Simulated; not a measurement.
# F6AgSnNiCr2S4, r2SCAN: a self-consistent calculation at fixed positions

Program: an electronic-structure code (development build), plane waves with its own PAW datasets. The cell is a stack of two films. It was generated, and needn't be a real material.

## Input

Lengths are in Å, energies in eV and positions fractional. Keys for the starting density, mixing and convergence are left out.

```yaml
crystal:
  lattice:
    - [6.149569, -0.071566, -0.018932]
    - [-2.356779, -5.083832, 0.103871]
    - [-0.024495, -0.15278, 8.087337]
  atoms:
    - { symbol: F, position: [0.415624, 0.799195, 0.024969] }
    - { symbol: F, position: [0.848478, 0.380578, 0.166298] }
    - { symbol: F, position: [0.256393, 0.254864, 0.25261] }
    - { symbol: F, position: [0.703065, 0.291646, 0.468762] }
    - { symbol: F, position: [0.201371, 0.624273, 0.384109] }
    - { symbol: F, position: [0.808806, 0.865414, 0.312114] }
    - { symbol: Ag, position: [0.659824, 0.597555, 0.085774] }
    - { symbol: Sn, position: [0.025118, 0.280845, 0.316351] }
    - { symbol: Ni, position: [0.65126, 0.117795, 0.771108] }
    - { symbol: Cr, position: [0.117681, 0.329537, 0.650223] }
    - { symbol: Cr, position: [0.161701, 0.879025, 0.869424] }
    - { symbol: S, position: [0.968977, 0.125311, 0.923428] }
    - { symbol: S, position: [0.299636, 0.062406, 0.571279] }
    - { symbol: S, position: [0.849976, 0.491983, 0.694261] }
    - { symbol: S, position: [0.416141, 0.625595, 0.812318] }
kpoints:
  mp_grid: { grid: [3, 4, 3], shift: [0.5, 0.5, 0.5] }
magnetization:
  spin_polarized: false
scf:
  occupations: { method: fermi_dirac }
  lower_state_search: "off"
hamiltonian:
  pseudopotentials: { kind: paw }
  xc: r2scan
basis:
  ecutwfc: 500
```

## Result

- Free energy: -34726.6363 eV per cell, -2315.1091 eV per atom (its zero depends on the PAW datasets)
- Energy extrapolated to zero smearing: -34726.4953 eV per cell
- Valence electrons: 145
- k-points at the start of the run: 18
- Spin: not polarised

Electrons near each atom are the smooth valence density's integral over a sphere (radii in Å: F 0.96, Ag 1.40, Sn 1.40, Ni 1.38, Cr 1.40, S 1.32). The spheres may overlap, only waves up to 11 Å⁻¹ are summed, and the values aren't ionic charges.

| Atom | Electrons |
|---|---|
| F 1 | 6.70 |
| F 2 | 6.84 |
| F 3 | 7.06 |
| F 4 | 6.66 |
| F 5 | 6.76 |
| F 6 | 6.68 |
| Ag 7 | 17.92 |
| Sn 8 | 14.09 |
| Ni 9 | 17.74 |
| Cr 10 | 13.49 |
| Cr 11 | 13.10 |
| S 12 | 5.40 |
| S 13 | 5.15 |
| S 14 | 5.50 |
| S 15 | 5.31 |

Long-wave Fourier components of the smooth valence density, as its integral over the cell times exp(-iG·r), in electrons:

| h k l | d, Å | Re | Im |
|---|---|---|---|
| 0 0 1 | 8.083 | 9.30 | 5.26 |
| 1 0 0 | 5.609 | 10.3 | 6.68 |
| 0 1 0 | 5.108 | -5.80 | -18.0 |
| 1 -1 0 | 4.910 | -9.25 | 12.8 |
| 1 0 1 | 4.630 | -8.51 | 2.28 |
| 1 0 -1 | 4.586 | -21.3 | 17.5 |
| 0 1 1 | 4.394 | 7.44 | 46.9 |
| 1 -1 -1 | 4.248 | 4.85 | 12.7 |
| 0 1 -1 | 4.246 | -2.30 | 4.82 |
| 1 -1 1 | 4.146 | 13.8 | -32.0 |
| 0 0 2 | 4.041 | -20.9 | 4.98 |
| 1 0 2 | 3.295 | 1.52 | 7.39 |
| 1 0 -2 | 3.263 | -23.7 | -13.0 |
| 0 1 2 | 3.229 | -13.8 | 46.0 |

This state isn't known to be the ground state.
